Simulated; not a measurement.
# Si8Na8, PBE: a self-consistent calculation at fixed positions

Program: an electronic-structure code (development build), plane waves with its own PAW datasets. The cell is strained, with displaced atoms. It was generated, and needn't be a real material.

## Input

Lengths are in Å, energies in eV and positions fractional. Keys for the starting density, mixing and convergence are left out.

```yaml
crystal:
  lattice:
    - [0.081387, 6.607799, 0.27292]
    - [5.852571, -3.228337, -0.208859]
    - [-0.51891, 2.888852, -9.728573]
  atoms:
    - { symbol: Si, position: [0.336193, 0.936589, 0.809613] }
    - { symbol: Si, position: [0.165021, 0.522622, 0.695336] }
    - { symbol: Si, position: [0.60084, 0.102081, 0.175808] }
    - { symbol: Si, position: [0.73874, 0.429412, 0.318929] }
    - { symbol: Si, position: [0.1531, 0.823723, 0.620643] }
    - { symbol: Si, position: [0.972897, 0.674572, 0.872665] }
    - { symbol: Si, position: [0.869429, 0.169914, 0.351805] }
    - { symbol: Si, position: [0.079589, 0.340696, 0.139584] }
    - { symbol: Na, position: [0.668453, 0.330149, 0.650468] }
    - { symbol: Na, position: [0.970196, 0.139768, 0.84784] }
    - { symbol: Na, position: [0.286579, 0.661886, 0.351926] }
    - { symbol: Na, position: [0.035504, 0.853125, 0.158889] }
    - { symbol: Na, position: [0.452432, 0.668181, 0.937849] }
    - { symbol: Na, position: [0.713811, 0.853483, 0.534072] }
    - { symbol: Na, position: [0.507883, 0.284139, 0.043178] }
    - { symbol: Na, position: [0.312359, 0.204206, 0.458397] }
kpoints:
  mp_grid: { grid: [3, 3, 2], shift: [0.5, 0.0, 0.5] }
magnetization:
  spin_polarized: false
scf:
  occupations: { method: fermi_dirac }
  lower_state_search: "off"
hamiltonian:
  pseudopotentials: { kind: paw }
  xc: pbe
basis:
  ecutwfc: 420
```

## Result

- Free energy: -16975.4165 eV per cell, -1060.9635 eV per atom (its zero depends on the PAW datasets)
- Energy extrapolated to zero smearing: -16975.3864 eV per cell
- Valence electrons: 104
- k-points at the start of the run: 9
- Spin: not polarised

Electrons near each atom are the smooth valence density's integral over a sphere (radii in Å: Si 1.40, Na 1.40). The spheres may overlap, only waves up to 11 Å⁻¹ are summed, and the values aren't ionic charges.

| Atom | Electrons |
|---|---|
| Si 1 | 3.46 |
| Si 2 | 3.38 |
| Si 3 | 3.25 |
| Si 4 | 3.32 |
| Si 5 | 3.37 |
| Si 6 | 3.41 |
| Si 7 | 3.32 |
| Si 8 | 3.14 |
| Na 9 | 8.25 |
| Na 10 | 8.26 |
| Na 11 | 8.28 |
| Na 12 | 8.26 |
| Na 13 | 8.28 |
| Na 14 | 8.28 |
| Na 15 | 8.45 |
| Na 16 | 8.32 |

Long-wave Fourier components of the smooth valence density, as the integral over the cell of the density times exp(-iG·r), in electrons:

| h k l | d, Å | Re | Im |
|---|---|---|---|
| 0 0 1 | 9.846 | -0.78 | 0.11 |
| 0 1 0 | 5.887 | 2.74 | -3.30 |
| 1 0 0 | 5.713 | -4.10 | -4.07 |
| 1 -1 0 | 5.551 | 0.35 | -2.16 |
| 1 0 1 | 5.429 | -5.36 | -2.73 |
| 1 -1 1 | 5.402 | -3.13 | -0.59 |
| 0 1 -1 | 5.151 | -3.95 | 0.06 |
| 0 1 1 | 4.960 | 1.26 | -0.22 |
| 0 0 2 | 4.923 | 7.25 | 2.38 |
| 1 0 -1 | 4.566 | 8.84 | -1.66 |
| 1 -1 -1 | 4.416 | 6.27 | -1.32 |
| 1 -1 2 | 4.199 | -7.94 | 2.37 |
| 1 0 2 | 4.157 | -5.50 | 0.43 |
| 0 1 -2 | 3.859 | 5.41 | 0.93 |

This state isn't known to be the ground state.
